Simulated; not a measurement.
# CsI4Sb3, PBE: a self-consistent calculation at fixed positions

Program: an electronic-structure code (development build), plane waves with its own PAW datasets. The cell is a known structure type with other elements put in, then strained and with its atoms displaced. It was generated, and needn't be a real material.

## Input

Lengths are in Å, energies in eV and positions fractional. Keys for the starting density, mixing and convergence are left out.

```yaml
crystal:
  lattice:
    - [5.24292, -0.013384, 0.013019]
    - [-0.013384, 5.252531, -0.003817]
    - [0.031214, -0.009153, 12.464123]
  atoms:
    - { symbol: Cs, position: [0.987302, 0.975239, 0.52306] }
    - { symbol: I, position: [0.997915, 0.559021, 0.157332] }
    - { symbol: I, position: [0.539049, 0.977129, 0.14661] }
    - { symbol: I, position: [0.945693, 0.507632, 0.830684] }
    - { symbol: I, position: [0.472631, 0.97065, 0.830788] }
    - { symbol: Sb, position: [0.506614, 0.524097, 0.303944] }
    - { symbol: Sb, position: [0.561716, 0.46532, 0.695988] }
    - { symbol: Sb, position: [0.964059, 0.975409, 0.016602] }
kpoints:
  mp_grid: { grid: [4, 4, 2], shift: [0.0, 0.5, 0.0] }
magnetization:
  spin_polarized: false
scf:
  occupations: { method: fermi_dirac }
  lower_state_search: "off"
hamiltonian:
  pseudopotentials: { kind: paw }
  xc: pbe
basis:
  ecutwfc: 420
```

## Result

- Free energy: -55173.2677 eV per cell, -6896.6585 eV per atom (its zero depends on the PAW datasets)
- Energy extrapolated to zero smearing: -55173.1207 eV per cell
- Valence electrons: 122
- k-points at the start of the run: 16
- Spin: not polarised

Electrons near each atom are the smooth valence density's integral over a sphere (radii in Å: Cs 1.40, I 1.40, Sb 1.40). The spheres may overlap, only waves up to 11 Å⁻¹ are summed, and the values aren't ionic charges.

| Atom | Electrons |
|---|---|
| Cs 1 | 6.67 |
| I 2 | 15.08 |
| I 3 | 15.09 |
| I 4 | 15.12 |
| I 5 | 15.06 |
| Sb 6 | 12.89 |
| Sb 7 | 13.01 |
| Sb 8 | 12.94 |

Long-wave Fourier components of the smooth valence density, as its integral over the cell times exp(-iG·r), in electrons:

| h k l | d, Å | Re | Im |
|---|---|---|---|
| 0 0 1 | 12.464 | 31.4 | 1.61 |
| 0 0 2 | 6.232 | -26.7 | -7.16 |
| 0 1 0 | 5.253 | -5.60 | 12.3 |
| 1 0 0 | 5.243 | -6.07 | 14.3 |
| 0 1 -1 | 4.843 | 7.93 | 7.11 |
| 1 0 1 | 4.841 | 10.0 | 2.74 |
| 0 1 1 | 4.838 | 22.1 | 6.00 |
| 1 0 -1 | 4.824 | 15.4 | 4.49 |
| 0 0 3 | 4.155 | -24.7 | -9.54 |
| 1 0 2 | 4.022 | 33.7 | -6.95 |
| 0 1 -2 | 4.019 | 31.3 | 4.00 |
| 0 1 2 | 4.013 | 34.0 | -5.74 |
| 1 0 -2 | 4.002 | 25.1 | 1.67 |
| 1 -1 0 | 3.720 | -11.5 | -8.66 |

This state isn't known to be the ground state.
